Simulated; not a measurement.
# SnMg2, a composed functional: a self-consistent calculation at fixed positions

Program: an electronic-structure code (development build), plane waves with its own PAW datasets. The cell is a slab in vacuum. It was generated, and needn't be a real material.

## Input

Lengths are in Å, energies in eV and positions fractional. Keys for the starting density, mixing and convergence are left out.

```yaml
crystal:
  lattice:
    - [4.693918, 0.0, 0.0]
    - [0.020135, -6.662804, 0.0]
    - [0.0, 0.0, 14.050158]
  atoms:
    - { symbol: Sn, position: [0.229267, 0.282882, 0.063156] }
    - { symbol: Mg, position: [0.733591, 0.530726, 0.079276] }
    - { symbol: Mg, position: [0.733578, 0.03036, 0.071798] }
kpoints:
  mp_grid: { grid: [4, 3, 1], shift: [0.0, 0.5, 0.0] }
magnetization:
  spin_polarized: false
scf:
  occupations: { method: gaussian, width: 0.0205 }
  lower_state_search: "off"
hamiltonian:
  pseudopotentials: { kind: paw }
  xc: { exchange: slater, correlation: none }
basis:
  ecutwfc: 420
```

## Result

- Free energy: -9501.3666 eV per cell, -3167.1222 eV per atom (its zero depends on the PAW datasets)
- Energy extrapolated to zero smearing: -9501.3652 eV per cell
- Valence electrons: 34
- k-points at the start of the run: 7
- Spin: not polarised

Electrons near each atom are the smooth valence density's integral over a sphere (radii in Å: Sn 1.40, Mg 1.40). The spheres may overlap, only waves up to 11 Å⁻¹ are summed, and the values aren't ionic charges.

| Atom | Electrons |
|---|---|
| Sn 1 | 12.20 |
| Mg 2 | 8.76 |
| Mg 3 | 8.75 |

Long-wave Fourier components of the smooth valence density, as its integral over the cell times exp(-iG·r), in electrons:

| h k l | d, Å | Re | Im |
|---|---|---|---|
| 0 0 1 | 14.050 | 29.8 | -14.1 |
| 0 0 2 | 7.025 | 19.3 | -23.6 |
| 0 1 0 | 6.663 | -2.54 | -12.1 |
| 0 1 1 | 6.020 | -6.56 | -9.56 |
| 0 1 -1 | 6.020 | 2.38 | -12.2 |
| 0 1 2 | 4.834 | -8.58 | -5.64 |
| 0 1 -2 | 4.834 | 6.63 | -9.75 |
| 1 0 0 | 4.694 | -0.27 | 5.52 |
| 0 0 3 | 4.683 | 6.47 | -26.5 |
| 1 0 1 | 4.452 | 3.07 | 4.84 |
| 1 0 -1 | 4.452 | -3.48 | 4.39 |
| 1 0 2 | 3.903 | 5.57 | 2.57 |
| 1 0 -2 | 3.903 | -5.65 | 1.79 |
| 1 1 0 | 3.843 | -9.63 | 0.73 |

This state isn't known to be the ground state.
